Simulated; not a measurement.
# Ba2Cu3Br2O4, a composed functional: a self-consistent calculation at fixed positions

Program: an electronic-structure code (development build), plane waves with its own PAW datasets. The cell is a slab in vacuum. It was generated, and needn't be a real material.

## Input

Lengths are in Å, energies in eV and positions fractional. Keys for the starting density, mixing and convergence are left out.

```yaml
crystal:
  lattice:
    - [11.559245, 0.0, 0.0]
    - [1.405804, 5.516123, 0.0]
    - [0.0, 0.0, 11.010263]
  atoms:
    - { symbol: Ba, position: [0.599391, 0.204123, 0.308767] }
    - { symbol: Ba, position: [0.000165, 0.496505, 0.242133] }
    - { symbol: Cu, position: [0.301021, 0.382065, 0.285716] }
    - { symbol: Cu, position: [0.118995, 0.945897, 0.108448] }
    - { symbol: Cu, position: [0.296888, 0.867606, 0.280549] }
    - { symbol: Br, position: [0.705713, 0.641676, 0.184506] }
    - { symbol: Br, position: [0.53019, 0.237569, 0.030467] }
    - { symbol: O, position: [0.027402, 0.233545, 0.022887] }
    - { symbol: O, position: [0.210334, 0.139864, 0.198421] }
    - { symbol: O, position: [0.20283, 0.661958, 0.191319] }
    - { symbol: O, position: [0.033455, 0.726772, 0.04374] }
kpoints:
  mp_grid: { grid: [2, 3, 1], shift: [0.0, 0.5, 0.0] }
magnetization:
  spin_polarized: false
scf:
  occupations: { method: fermi_dirac }
  lower_state_search: "off"
hamiltonian:
  pseudopotentials: { kind: paw }
  xc: { exchange: { rpbe: 0.25, rpw86: 0.75 }, correlation: pbe }
basis:
  ecutwfc: 420
```

## Result

- Free energy: -39837.1930 eV per cell, -3621.5630 eV per atom (its zero depends on the PAW datasets)
- Energy extrapolated to zero smearing: -39837.0358 eV per cell
- Valence electrons: 115
- k-points at the start of the run: 4
- Spin: not polarised

Electrons near each atom are the smooth valence density's integral over a sphere (radii in Å: Ba 1.40, Cu 1.40, Br 1.40, O 0.95). The spheres may overlap, only waves up to 11 Å⁻¹ are summed, and the values aren't ionic charges.

| Atom | Electrons |
|---|---|
| Ba 1 | 7.28 |
| Ba 2 | 7.32 |
| Cu 3 | 18.24 |
| Cu 4 | 19.00 |
| Cu 5 | 18.52 |
| Br 6 | 6.02 |
| Br 7 | 5.97 |
| O 8 | 5.33 |
| O 9 | 5.57 |
| O 10 | 5.56 |
| O 11 | 5.37 |

Long-wave Fourier components of the smooth valence density, as its integral over the cell times exp(-iG·r), in electrons:

| h k l | d, Å | Re | Im |
|---|---|---|---|
| 1 0 0 | 11.201 | 10.5 | -49.0 |
| 0 0 1 | 11.010 | 29.5 | -85.8 |
| 1 0 1 | 7.852 | -21.5 | -8.32 |
| 1 0 -1 | 7.852 | 63.3 | -4.26 |
| 2 0 0 | 5.601 | -16.7 | -18.6 |
| 1 1 0 | 5.518 | 10.7 | 1.04 |
| 0 1 0 | 5.516 | 7.36 | -0.62 |
| 0 0 2 | 5.505 | -37.0 | -16.6 |
| 2 0 1 | 4.992 | 10.1 | 4.11 |
| 2 0 -1 | 4.992 | 22.4 | -51.9 |
| 1 0 2 | 4.941 | 9.06 | 4.56 |
| 1 0 -2 | 4.941 | 17.2 | 51.6 |
| 1 1 1 | 4.933 | 9.87 | -9.34 |
| 1 1 -1 | 4.933 | 11.0 | 0.19 |

This state isn't known to be the ground state.
